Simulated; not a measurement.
# O10V4Na2, PBE +U: a self-consistent calculation at fixed positions

Program: an electronic-structure code (development build), plane waves with its own PAW datasets. The cell matches entry 1521681 of the Crystallography Open Database, at 1.004 times its volume per atom.

## Input

Lengths are in Å, energies in eV and positions fractional. Keys for the starting density, mixing and convergence are left out.

```yaml
crystal:
  lattice:
    - [11.30380146, 0.0, 0.0]
    - [0.0, 3.6263901, 0.0]
    - [0.0, 0.0, 4.60484443]
  atoms:
    - { symbol: O, position: [0.0, 0.0, 0.983], spin: 0.0 }
    - { symbol: O, position: [0.5, 0.5, 0.017], spin: 0.0 }
    - { symbol: O, position: [0.137, 0.0, 0.443], spin: 0.0 }
    - { symbol: O, position: [0.863, 0.0, 0.443], spin: 0.0 }
    - { symbol: O, position: [0.637, 0.5, 0.557], spin: 0.0 }
    - { symbol: O, position: [0.363, 0.5, 0.557], spin: 0.0 }
    - { symbol: V, position: [0.152, 0.0, 0.113], spin: 2.0 }
    - { symbol: V, position: [0.848, 0.0, 0.113], spin: -2.0 }
    - { symbol: V, position: [0.652, 0.5, 0.887], spin: 2.0 }
    - { symbol: V, position: [0.348, 0.5, 0.887], spin: -2.0 }
    - { symbol: O, position: [0.68, 0.0, 0.007], spin: 0.0 }
    - { symbol: O, position: [0.32, 0.0, 0.007], spin: 0.0 }
    - { symbol: O, position: [0.18, 0.5, 0.993], spin: 0.0 }
    - { symbol: O, position: [0.82, 0.5, 0.993], spin: 0.0 }
    - { symbol: Na, position: [0.5, 0.0, 0.344], spin: 0.0 }
    - { symbol: Na, position: [0.0, 0.5, 0.656], spin: 0.0 }
kpoints:
  mp_grid: { grid: [2, 5, 4], shift: [0.5, 0.5, 0.5] }
magnetization:
  spin_polarized: true
scf:
  occupations: { method: fermi_dirac }
hamiltonian:
  pseudopotentials: { kind: paw }
  xc: pbe
  hubbard:
    projectors: all-electron-ortho-atomic
    sites: [{ species: V, l: d, u_eff: 3.76 }]
basis:
  ecutwfc: 420
```

## Result

- Free energy: -20293.1957 eV per cell, -1268.3247 eV per atom (its zero depends on the PAW datasets)
- Energy extrapolated to zero smearing: -20293.1782 eV per cell
- Valence electrons: 130
- k-points at the start of the run: 6
- Spin: collinear
- Total spin moment of the cell: about -2.0 μB

Electrons near each atom are the smooth valence density's integral over a sphere (radii in Å: O 0.95, V 1.40, Na 1.40). The spheres may overlap, only waves up to 11 Å⁻¹ are summed, and the values aren't ionic charges. The spin moments are the program's own, from other spheres that don't overlap.

| Atom | Electrons | Spin moment, μB |
|---|---|---|
| O 1 | 5.78 | 0.14 |
| O 2 | 5.78 | 0.14 |
| O 3 | 5.86 | 0.04 |
| O 4 | 5.86 | 0.04 |
| O 5 | 5.86 | 0.04 |
| O 6 | 5.86 | 0.04 |
| V 7 | 14.53 | -0.40 |
| V 8 | 14.53 | -0.40 |
| V 9 | 14.53 | -0.40 |
| V 10 | 14.53 | -0.40 |
| O 11 | 5.80 | 0.02 |
| O 12 | 5.80 | 0.02 |
| O 13 | 5.80 | 0.02 |
| O 14 | 5.80 | 0.02 |
| Na 15 | 8.33 | 0.00 |
| Na 16 | 8.33 | 0.00 |

Long-wave Fourier components of the smooth valence density, as its integral over the cell times exp(-iG·r), in electrons:

| h k l | d, Å | Re | Im |
|---|---|---|---|
| 2 0 0 | 5.652 | -5.11 | 0.00 |
| 0 0 1 | 4.605 | 34.7 | 0.00 |
| 1 0 1 | 4.265 | 0.00 | -5.77 |
| 1 0 -1 | 4.265 | 0.00 | 5.77 |
| 2 0 1 | 3.570 | -17.0 | 0.00 |
| 2 0 -1 | 3.570 | -17.0 | 0.00 |
| 1 1 0 | 3.453 | 20.7 | 0.00 |
| 1 -1 0 | 3.453 | 20.7 | 0.00 |
| 3 0 1 | 2.916 | 0.00 | 36.6 |
| 3 0 -1 | 2.916 | 0.00 | -36.6 |
| 0 1 1 | 2.849 | 0.00 | -37.6 |
| 0 1 -1 | 2.849 | 0.00 | 37.6 |
| 4 0 0 | 2.826 | -22.3 | 0.00 |
| 1 1 1 | 2.763 | 11.5 | 0.00 |

This state isn't known to be the ground state.
